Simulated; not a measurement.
# Nb2Te8, PBE with spin-orbit coupling: a self-consistent calculation at fixed positions

Program: an electronic-structure code (development build), plane waves with its own PAW datasets. The cell is a known structure type with other elements put in, then strained and with its atoms displaced. It was generated, and needn't be a real material.

## Input

Lengths are in Å, energies in eV and positions fractional. Keys for the starting density, mixing and convergence are left out.

```yaml
crystal:
  lattice:
    - [6.52506, -0.050744, -0.087212]
    - [-0.050744, 6.352524, -0.007685]
    - [-0.091162, -0.008033, 6.682743]
  atoms:
    - { symbol: Nb, position: [0.990399, 0.984083, 0.222954] }
    - { symbol: Nb, position: [0.985185, 0.969317, 0.731252] }
    - { symbol: Te, position: [0.126528, 0.348661, 0.99872] }
    - { symbol: Te, position: [0.704726, 0.143156, 0.917187] }
    - { symbol: Te, position: [0.866202, 0.658497, 0.941232] }
    - { symbol: Te, position: [0.337833, 0.840116, 0.995757] }
    - { symbol: Te, position: [0.848077, 0.285303, 0.463609] }
    - { symbol: Te, position: [0.364338, 0.149062, 0.508956] }
    - { symbol: Te, position: [0.131095, 0.695974, 0.532831] }
    - { symbol: Te, position: [0.673431, 0.822117, 0.501563] }
kpoints:
  mp_grid: { grid: [3, 3, 3], shift: [0.0, 0.5, 0.5] }
magnetization:
  noncollinear: true
  spin_orbit: true
scf:
  occupations: { method: gaussian, width: 0.1262 }
hamiltonian:
  pseudopotentials: { kind: paw_fr }
  xc: pbe
basis:
  ecutwfc: 420
```

## Result

- Free energy: -64967.2828 eV per cell, -6496.7283 eV per atom (its zero depends on the PAW datasets)
- Energy extrapolated to zero smearing: -64967.2657 eV per cell
- Valence electrons: 154
- k-points at the start of the run: 14
- Spin: spinor wavefunctions, with every site's spin moment under 0.01 μB

Electrons near each atom are the smooth valence density's integral over a sphere (radii in Å: Nb 1.40, Te 1.40). The spheres may overlap, only waves up to 11 Å⁻¹ are summed, and the values aren't ionic charges.

| Atom | Electrons |
|---|---|
| Nb 1 | 11.30 |
| Nb 2 | 11.91 |
| Te 3 | 14.15 |
| Te 4 | 14.23 |
| Te 5 | 14.32 |
| Te 6 | 14.07 |
| Te 7 | 14.17 |
| Te 8 | 14.02 |
| Te 9 | 14.30 |
| Te 10 | 14.15 |

Long-wave Fourier components of the smooth valence density, as its integral over the cell times exp(-iG·r), in electrons:

| h k l | d, Å | Re | Im |
|---|---|---|---|
| 0 0 1 | 6.681 | -1.54 | 13.3 |
| 1 0 0 | 6.523 | 31.9 | 6.65 |
| 0 1 0 | 6.352 | 28.9 | 5.27 |
| 1 0 -1 | 4.731 | 10.7 | -3.97 |
| 0 1 -1 | 4.610 | -0.98 | -0.97 |
| 1 0 1 | 4.605 | 1.33 | -2.25 |
| 0 1 1 | 4.597 | -10.4 | 2.56 |
| 1 -1 0 | 4.587 | -12.0 | 1.10 |
| 1 1 0 | 4.515 | -3.77 | 5.67 |
| 1 -1 -1 | 3.812 | -8.62 | 10.3 |
| 1 1 -1 | 3.777 | 9.38 | -2.35 |
| 1 -1 1 | 3.752 | 0.68 | 2.75 |
| 1 1 1 | 3.706 | -10.2 | -6.60 |
| 0 0 2 | 3.341 | 57.4 | 11.2 |

This state isn't known to be the ground state.
